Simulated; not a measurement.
# Sc5Ru2C8, PBEsol: a self-consistent calculation at fixed positions

Program: an electronic-structure code (development build), plane waves with its own PAW datasets. The cell is a crystal's, with a point defect. It was generated, and needn't be a real material.

## Input

Lengths are in Å, energies in eV and positions fractional. Keys for the starting density, mixing and convergence are left out.

```yaml
crystal:
  lattice:
    - [0.022399, 4.594111, 0.208344]
    - [6.455419, -2.265063, 0.053554]
    - [1.572384, -0.288757, -6.206776]
  atoms:
    - { symbol: Sc, position: [0.492299, 0.997619, 0.498915] }
    - { symbol: Sc, position: [0.188598, 0.377871, 0.91182] }
    - { symbol: Sc, position: [0.813994, 0.621946, 0.090707] }
    - { symbol: Sc, position: [0.178949, 0.387339, 0.411472] }
    - { symbol: Sc, position: [0.830813, 0.614998, 0.587491] }
    - { symbol: Ru, position: [0.994863, 0.002932, 0.731477] }
    - { symbol: Ru, position: [0.99675, 0.006146, 0.262026] }
    - { symbol: C, position: [0.778319, 0.256365, 0.678622] }
    - { symbol: C, position: [0.536812, 0.744648, 0.314817] }
    - { symbol: C, position: [0.212072, 0.742239, 0.310355] }
    - { symbol: C, position: [0.47408, 0.258874, 0.671557] }
    - { symbol: C, position: [0.518429, 0.731576, 0.819887] }
    - { symbol: C, position: [0.791226, 0.258915, 0.181314] }
    - { symbol: C, position: [0.472151, 0.258059, 0.184568] }
    - { symbol: C, position: [0.219591, 0.750169, 0.818645] }
kpoints:
  mp_grid: { grid: [4, 3, 3], shift: [0.5, 0.0, 0.5] }
magnetization:
  spin_polarized: false
scf:
  occupations: { method: fermi_dirac }
  lower_state_search: "off"
hamiltonian:
  pseudopotentials: { kind: paw }
  xc: pbesol
total_charge: -1
basis:
  ecutwfc: 420
```

## Result

- Free energy: -24153.2210 eV per cell, -1610.2147 eV per atom (its zero depends on the PAW datasets)
- Energy extrapolated to zero smearing: -24153.1476 eV per cell
- Valence electrons: 120
- k-points at the start of the run: 18
- Spin: not polarised

Electrons near each atom are the smooth valence density's integral over a sphere (radii in Å: Sc 1.40, Ru 1.40, C 1.06). The spheres may overlap, only waves up to 11 Å⁻¹ are summed, and the values aren't ionic charges.

| Atom | Electrons |
|---|---|
| Sc 1 | 10.14 |
| Sc 2 | 9.89 |
| Sc 3 | 9.92 |
| Sc 4 | 10.00 |
| Sc 5 | 9.96 |
| Ru 6 | 15.28 |
| Ru 7 | 15.31 |
| C 8 | 4.14 |
| C 9 | 3.95 |
| C 10 | 4.01 |
| C 11 | 4.09 |
| C 12 | 4.04 |
| C 13 | 4.01 |
| C 14 | 3.98 |
| C 15 | 4.05 |

Long-wave Fourier components of the smooth valence density, as its integral over the cell times exp(-iG·r), in electrons:

| h k l | d, Å | Re | Im |
|---|---|---|---|
| 0 1 0 | 6.305 | 8.51 | -0.58 |
| 0 0 1 | 6.223 | -12.3 | -0.59 |
| 0 1 1 | 5.026 | -10.6 | 0.35 |
| 1 0 0 | 4.348 | 20.9 | -0.01 |
| 1 -1 0 | 4.261 | 17.0 | 0.76 |
| 0 1 -1 | 4.005 | -9.77 | 0.26 |
| 1 -1 -1 | 3.815 | 6.40 | 0.82 |
| 1 0 -1 | 3.582 | 3.88 | 0.23 |
| 1 0 1 | 3.546 | 4.58 | -0.11 |
| 1 -1 1 | 3.278 | 6.43 | 0.32 |
| 0 2 0 | 3.152 | 9.74 | -0.96 |
| 1 1 0 | 3.146 | -2.51 | -0.02 |
| 0 0 2 | 3.112 | -13.9 | -1.18 |
| 0 2 1 | 3.106 | -9.89 | -0.06 |

This state isn't known to be the ground state.
